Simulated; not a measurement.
# O7Li2Ta2LaS, a composed functional: a self-consistent calculation at fixed positions

Program: an electronic-structure code (development build), plane waves with its own PAW datasets. The cell is a crystal's, with a point defect. It was generated, and needn't be a real material.

## Input

Lengths are in Å, energies in eV and positions fractional. Keys for the starting density, mixing and convergence are left out.

```yaml
crystal:
  lattice:
    - [0.044594, 4.003142, -0.021714]
    - [4.071503, 0.044594, 0.003507]
    - [2.049522, 2.076672, -10.279118]
  atoms:
    - { symbol: O, position: [0.314798, 0.278062, 0.435049] }
    - { symbol: O, position: [0.71884, 0.72478, 0.574134] }
    - { symbol: O, position: [0.502095, 0.494506, 0.007382] }
    - { symbol: Li, position: [0.738869, 0.240242, 0.492741] }
    - { symbol: Li, position: [0.231604, 0.739879, 0.501776] }
    - { symbol: O, position: [0.611755, 0.109521, 0.809616] }
    - { symbol: O, position: [0.08498, 0.621493, 0.799431] }
    - { symbol: O, position: [0.38382, 0.886353, 0.209983] }
    - { symbol: O, position: [0.892424, 0.417928, 0.193385] }
    - { symbol: Ta, position: [0.393926, 0.400036, 0.222996] }
    - { symbol: Ta, position: [0.641487, 0.661879, 0.756626] }
    - { symbol: La, position: [0.988506, 0.969366, 0.00764] }
    - { symbol: S, position: [0.74307, 0.842712, 0.345053] }
kpoints:
  mp_grid: { grid: [5, 5, 2], shift: [0.0, 0.0, 0.0] }
magnetization:
  spin_polarized: false
scf:
  occupations: { method: fermi_dirac }
  lower_state_search: "off"
hamiltonian:
  pseudopotentials: { kind: paw }
  xc: { exchange: { pbe: 0.15, b88: 0.85 }, correlation: lyp }
basis:
  ecutwfc: 420
```

## Result

- Free energy: -31478.5475 eV per cell, -2421.4267 eV per atom (its zero depends on the PAW datasets)
- Energy extrapolated to zero smearing: -31478.4748 eV per cell
- Valence electrons: 91
- k-points at the start of the run: 26
- Spin: not polarised

Electrons near each atom are the smooth valence density's integral over a sphere (radii in Å: O 0.95, Li 1.40, Ta 1.40, La 1.40, S 1.32). The spheres may overlap, only waves up to 11 Å⁻¹ are summed, and the values aren't ionic charges.

| Atom | Electrons |
|---|---|
| O 1 | 5.62 |
| O 2 | 5.72 |
| O 3 | 5.63 |
| Li 4 | 3.22 |
| Li 5 | 3.14 |
| O 6 | 5.70 |
| O 7 | 5.75 |
| O 8 | 5.75 |
| O 9 | 5.78 |
| Ta 10 | 11.43 |
| Ta 11 | 11.57 |
| La 12 | 8.06 |
| S 13 | 5.30 |

Long-wave Fourier components of the smooth valence density, as its integral over the cell times exp(-iG·r), in electrons:

| h k l | d, Å | Re | Im |
|---|---|---|---|
| 0 0 1 | 10.270 | 6.20 | -5.23 |
| 0 0 2 | 5.135 | -13.3 | 1.26 |
| 0 1 0 | 3.994 | -10.6 | 7.39 |
| 0 1 1 | 3.992 | -13.8 | -0.22 |
| 1 0 1 | 3.936 | -10.8 | 0.53 |
| 1 0 0 | 3.921 | -13.5 | 6.32 |
| 0 1 -1 | 3.502 | 11.1 | -2.30 |
| 0 1 2 | 3.496 | 11.3 | 0.59 |
| 1 0 2 | 3.471 | 9.55 | -2.43 |
| 1 0 -1 | 3.439 | 14.0 | -3.33 |
| 0 0 3 | 3.423 | -14.0 | -2.37 |
| 0 1 -2 | 2.894 | 2.28 | -7.89 |
| 0 1 3 | 2.889 | 4.09 | 4.15 |
| 1 1 1 | 2.886 | 9.78 | -2.60 |

This state isn't known to be the ground state.
